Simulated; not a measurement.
# Hf4Te4Si4, PBE: a self-consistent calculation at fixed positions

Program: an electronic-structure code (development build), plane waves with its own PAW datasets. The cell is a crystal's, with a point defect. It was generated, and needn't be a real material.

## Input

Lengths are in Å, energies in eV and positions fractional. Keys for the starting density, mixing and convergence are left out.

```yaml
crystal:
  lattice:
    - [7.494802, 0.022525, -0.025111]
    - [0.011263, 3.710533, 0.009224]
    - [-0.033287, 0.024456, 9.926989]
  atoms:
    - { symbol: Hf, position: [0.005793, 0.490497, 0.221628] }
    - { symbol: Hf, position: [0.50025, 0.507413, 0.218568] }
    - { symbol: Hf, position: [0.243544, 0.008711, 0.780492] }
    - { symbol: Te, position: [0.754069, 0.985281, 0.779802] }
    - { symbol: Si, position: [0.00504, 0.987305, 0.002087] }
    - { symbol: Si, position: [0.500231, 0.995334, 0.995617] }
    - { symbol: Si, position: [0.250104, 0.497299, 0.003162] }
    - { symbol: Si, position: [0.745615, 0.494052, 0.004158] }
    - { symbol: Te, position: [0.99847, 0.505632, 0.645096] }
    - { symbol: Hf, position: [0.500069, 0.495682, 0.641096] }
    - { symbol: Te, position: [0.247039, 0.998416, 0.351338] }
    - { symbol: Te, position: [0.753938, 0.003559, 0.35592] }
kpoints:
  mp_grid: { grid: [3, 5, 2], shift: [0.5, 0.5, 0.5] }
magnetization:
  spin_polarized: false
scf:
  occupations: { method: fermi_dirac }
  lower_state_search: "off"
hamiltonian:
  pseudopotentials: { kind: paw }
  xc: pbe
basis:
  ecutwfc: 420
```

## Result

- Free energy: -93349.9761 eV per cell, -7779.1647 eV per atom (its zero depends on the PAW datasets)
- Energy extrapolated to zero smearing: -93349.8418 eV per cell
- Valence electrons: 184
- k-points at the start of the run: 15
- Spin: not polarised

Electrons near each atom are the smooth valence density's integral over a sphere (radii in Å: Hf 1.40, Te 1.40, Si 1.40). The spheres may overlap, only waves up to 11 Å⁻¹ are summed, and the values aren't ionic charges.

| Atom | Electrons |
|---|---|
| Hf 1 | 23.94 |
| Hf 2 | 23.91 |
| Hf 3 | 23.98 |
| Te 4 | 14.15 |
| Si 5 | 3.35 |
| Si 6 | 3.34 |
| Si 7 | 3.38 |
| Si 8 | 3.30 |
| Te 9 | 14.18 |
| Hf 10 | 23.78 |
| Te 11 | 14.21 |
| Te 12 | 14.19 |

Long-wave Fourier components of the smooth valence density, as its integral over the cell times exp(-iG·r), in electrons:

| h k l | d, Å | Re | Im |
|---|---|---|---|
| 0 0 1 | 9.927 | -12.1 | -2.56 |
| 1 0 0 | 7.495 | -7.67 | -10.5 |
| 1 0 -1 | 6.001 | -2.72 | 3.90 |
| 1 0 1 | 5.962 | 13.7 | -8.96 |
| 0 0 2 | 4.963 | -77.5 | -12.6 |
| 1 0 -2 | 4.151 | -3.28 | -0.73 |
| 1 0 2 | 4.125 | 2.99 | 19.6 |
| 2 0 0 | 3.747 | 17.1 | -2.39 |
| 0 1 0 | 3.710 | -17.0 | -0.50 |
| 2 0 -1 | 3.514 | -3.47 | 25.3 |
| 2 0 1 | 3.498 | -4.57 | -27.0 |
| 0 1 1 | 3.481 | 3.75 | 26.5 |
| 0 1 -1 | 3.470 | 4.10 | -26.0 |
| 1 1 0 | 3.333 | 8.02 | -8.90 |

This state isn't known to be the ground state.
